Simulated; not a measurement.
# ErS, a composed functional: a self-consistent calculation at fixed positions

Program: an electronic-structure code (development build), plane waves with its own PAW datasets. The cell is a known structure type with other elements put in, at an estimated volume. It was generated, and needn't be a real material.

## Input

Lengths are in Å, energies in eV and positions fractional. Keys for the starting density, mixing and convergence are left out.

```yaml
crystal:
  lattice:
    - [0.0, 2.810319, 2.810319]
    - [2.810319, 0.0, 2.810319]
    - [2.810319, 2.810319, 0.0]
  atoms:
    - { symbol: Er, position: [0.0, 0.0, 0.0] }
    - { symbol: S, position: [0.5, 0.5, 0.5] }
kpoints:
  mp_grid: { grid: [6, 6, 6], shift: [0.0, 0.0, 0.0] }
magnetization:
  spin_polarized: false
scf:
  occupations: { method: fermi_dirac }
  lower_state_search: standard
hamiltonian:
  pseudopotentials: { kind: paw }
  xc: { exchange: r2scan, correlation: pbesol }
basis:
  ecutwfc: 500
```

## Result

- Free energy: -13021.6693 eV per cell, -6510.8347 eV per atom (its zero depends on the PAW datasets)
- Energy extrapolated to zero smearing: -13021.4872 eV per cell
- Valence electrons: 28
- k-points at the start of the run: 112 (the crystal's symmetry wasn't imposed)
- Spin: not polarised

Electrons near each atom are the smooth valence density's integral over a sphere (radii in Å: Er 1.40, S 1.32). The spheres may overlap, only waves up to 11 Å⁻¹ are summed, and the values aren't ionic charges.

| Atom | Electrons |
|---|---|
| Er 1 | 20.00 |
| S 2 | 5.51 |

Long-wave Fourier components of the smooth valence density, as its integral over the cell times exp(-iG·r), in electrons:

| h k l | d, Å | Re | Im |
|---|---|---|---|
| 0 0 1 | 3.245 | 12.2 | 0.00 |
| 0 1 0 | 3.245 | 12.2 | 0.00 |
| 1 0 0 | 3.245 | 12.2 | 0.00 |
| 1 1 1 | 3.245 | 12.2 | 0.00 |
| 0 1 1 | 2.810 | 16.4 | 0.00 |
| 1 0 1 | 2.810 | 16.4 | 0.00 |
| 1 1 0 | 2.810 | 16.4 | 0.00 |
| 0 1 -1 | 1.987 | 11.0 | 0.00 |
| 1 0 -1 | 1.987 | 11.0 | 0.00 |
| 1 1 2 | 1.987 | 11.0 | 0.00 |
| 1 -1 0 | 1.987 | 11.0 | 0.00 |
| 1 2 1 | 1.987 | 11.0 | 0.00 |
| 2 1 1 | 1.987 | 11.0 | 0.00 |
| 0 1 2 | 1.695 | 8.12 | 0.00 |

This state isn't known to be the ground state.
